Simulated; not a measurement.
# Te4CdBa2, r2SCAN: a self-consistent calculation at fixed positions

Program: an electronic-structure code (development build), plane waves with its own PAW datasets. The cell is a known structure type with other elements put in, then strained and with its atoms displaced. It was generated, and needn't be a real material.

## Input

Lengths are in Å, energies in eV and positions fractional. Keys for the starting density, mixing and convergence are left out.

```yaml
crystal:
  lattice:
    - [0.12938, 6.314445, -0.265769]
    - [6.257313, 0.12938, 0.005069]
    - [3.188198, 3.491838, -6.730155]
  atoms:
    - { symbol: Te, position: [0.362594, 0.386324, 0.770204] }
    - { symbol: Te, position: [0.607032, 0.111229, 0.253186] }
    - { symbol: Te, position: [0.863676, 0.910313, 0.778546] }
    - { symbol: Te, position: [0.131103, 0.630924, 0.255769] }
    - { symbol: Cd, position: [0.051948, 0.033182, 0.947707] }
    - { symbol: Ba, position: [0.736261, 0.206893, 0.507113] }
    - { symbol: Ba, position: [0.543475, 0.509516, 0.990811] }
kpoints:
  mp_grid: { grid: [3, 3, 3], shift: [0.5, 0.5, 0.5] }
magnetization:
  spin_polarized: false
scf:
  occupations: { method: fermi_dirac, width: 0.074 }
  lower_state_search: "off"
hamiltonian:
  pseudopotentials: { kind: paw }
  xc: r2scan
basis:
  ecutwfc: 500
```

## Result

- Free energy: -48175.0730 eV per cell, -6882.1533 eV per atom (its zero depends on the PAW datasets)
- Energy extrapolated to zero smearing: -48174.9928 eV per cell
- Valence electrons: 104
- k-points at the start of the run: 14
- Spin: not polarised

Electrons near each atom are the smooth valence density's integral over a sphere (radii in Å: Te 1.40, Cd 1.40, Ba 1.40). The spheres may overlap, only waves up to 11 Å⁻¹ are summed, and the values aren't ionic charges.

| Atom | Electrons |
|---|---|
| Te 1 | 14.38 |
| Te 2 | 14.28 |
| Te 3 | 14.46 |
| Te 4 | 14.24 |
| Cd 5 | 18.93 |
| Ba 6 | 7.65 |
| Ba 7 | 7.75 |

Long-wave Fourier components of the smooth valence density, as its integral over the cell times exp(-iG·r), in electrons:

| h k l | d, Å | Re | Im |
|---|---|---|---|
| 0 0 1 | 6.583 | 20.7 | 6.24 |
| 1 0 1 | 5.871 | 9.87 | -3.49 |
| 0 1 0 | 5.658 | 14.3 | -10.4 |
| 0 1 1 | 5.639 | 12.6 | 8.88 |
| 1 0 0 | 5.504 | 7.91 | 1.54 |
| 1 1 1 | 4.531 | 16.5 | -0.45 |
| 1 -1 0 | 4.347 | 15.3 | 2.94 |
| 1 1 2 | 3.835 | 16.7 | -41.4 |
| 1 0 2 | 3.749 | 10.4 | 12.9 |
| 1 -1 1 | 3.732 | 23.1 | 46.0 |
| 1 1 0 | 3.637 | 21.9 | 36.1 |
| 0 1 -1 | 3.599 | 5.15 | -2.82 |
| 0 1 2 | 3.585 | 7.49 | 3.28 |
| 1 -1 -1 | 3.531 | 30.7 | -49.6 |

This state isn't known to be the ground state.
